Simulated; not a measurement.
# Cd4Au4Eu4, PBE: a self-consistent calculation at fixed positions

Program: an electronic-structure code (development build), plane waves with its own PAW datasets. The cell is strained, with displaced atoms. It was generated, and needn't be a real material.

## Input

Lengths are in Å, energies in eV and positions fractional. Keys for the starting density, mixing and convergence are left out.

```yaml
crystal:
  lattice:
    - [7.615032, 0.000971, 0.000114]
    - [0.00058, 4.540888, 0.000668]
    - [0.000133, 0.001302, 8.844025]
  atoms:
    - { symbol: Cd, position: [0.114582, 0.244658, 0.063524] }
    - { symbol: Cd, position: [0.346366, 0.741048, 0.561416] }
    - { symbol: Cd, position: [0.64154, 0.211985, 0.437388] }
    - { symbol: Cd, position: [0.845551, 0.751613, 0.93472] }
    - { symbol: Au, position: [0.254593, 0.291324, 0.365578] }
    - { symbol: Au, position: [0.234175, 0.743175, 0.873272] }
    - { symbol: Au, position: [0.746717, 0.255973, 0.131033] }
    - { symbol: Au, position: [0.730406, 0.74278, 0.625446] }
    - { symbol: Eu, position: [0.031645, 0.266693, 0.675228] }
    - { symbol: Eu, position: [0.451602, 0.773045, 0.170034] }
    - { symbol: Eu, position: [0.55047, 0.256322, 0.802131] }
    - { symbol: Eu, position: [0.961706, 0.755785, 0.30657] }
kpoints:
  mp_grid: { grid: [3, 4, 2], shift: [0.0, 0.0, 0.0] }
magnetization:
  spin_polarized: false
scf:
  occupations: { method: fermi_dirac }
  lower_state_search: "off"
hamiltonian:
  pseudopotentials: { kind: paw }
  xc: pbe
basis:
  ecutwfc: 420
```

## Result

- Free energy: -120661.8530 eV per cell, -10055.1544 eV per atom (its zero depends on the PAW datasets)
- Energy extrapolated to zero smearing: -120660.0549 eV per cell
- Valence electrons: 224
- k-points at the start of the run: 14
- Spin: not polarised

Electrons near each atom are the smooth valence density's integral over a sphere (radii in Å: Cd 1.40, Au 1.40, Eu 1.40). The spheres may overlap, only waves up to 11 Å⁻¹ are summed, and the values aren't ionic charges.

| Atom | Electrons |
|---|---|
| Cd 1 | 18.77 |
| Cd 2 | 18.77 |
| Cd 3 | 18.78 |
| Cd 4 | 18.77 |
| Au 5 | 17.85 |
| Au 6 | 17.82 |
| Au 7 | 17.86 |
| Au 8 | 17.87 |
| Eu 9 | 14.68 |
| Eu 10 | 14.68 |
| Eu 11 | 14.70 |
| Eu 12 | 14.69 |

Long-wave Fourier components of the smooth valence density, as its integral over the cell times exp(-iG·r), in electrons:

| h k l | d, Å | Re | Im |
|---|---|---|---|
| 0 0 1 | 8.844 | 0.00 | -0.58 |
| 1 0 0 | 7.615 | 1.62 | 3.01 |
| 1 0 1 | 5.771 | 20.0 | 0.25 |
| 1 0 -1 | 5.771 | 24.0 | 3.82 |
| 0 1 0 | 4.541 | -1.69 | 0.89 |
| 0 0 2 | 4.422 | 8.95 | -4.55 |
| 0 1 1 | 4.040 | -21.2 | -1.18 |
| 0 1 -1 | 4.039 | 23.7 | 5.12 |
| 1 1 0 | 3.901 | 0.81 | 4.29 |
| 1 -1 0 | 3.900 | -7.15 | 8.00 |
| 1 0 2 | 3.824 | 13.4 | 1.11 |
| 1 0 -2 | 3.824 | -12.6 | -1.09 |
| 2 0 0 | 3.808 | -27.8 | -6.92 |
| 1 1 1 | 3.569 | 3.14 | -5.95 |

This state isn't known to be the ground state.
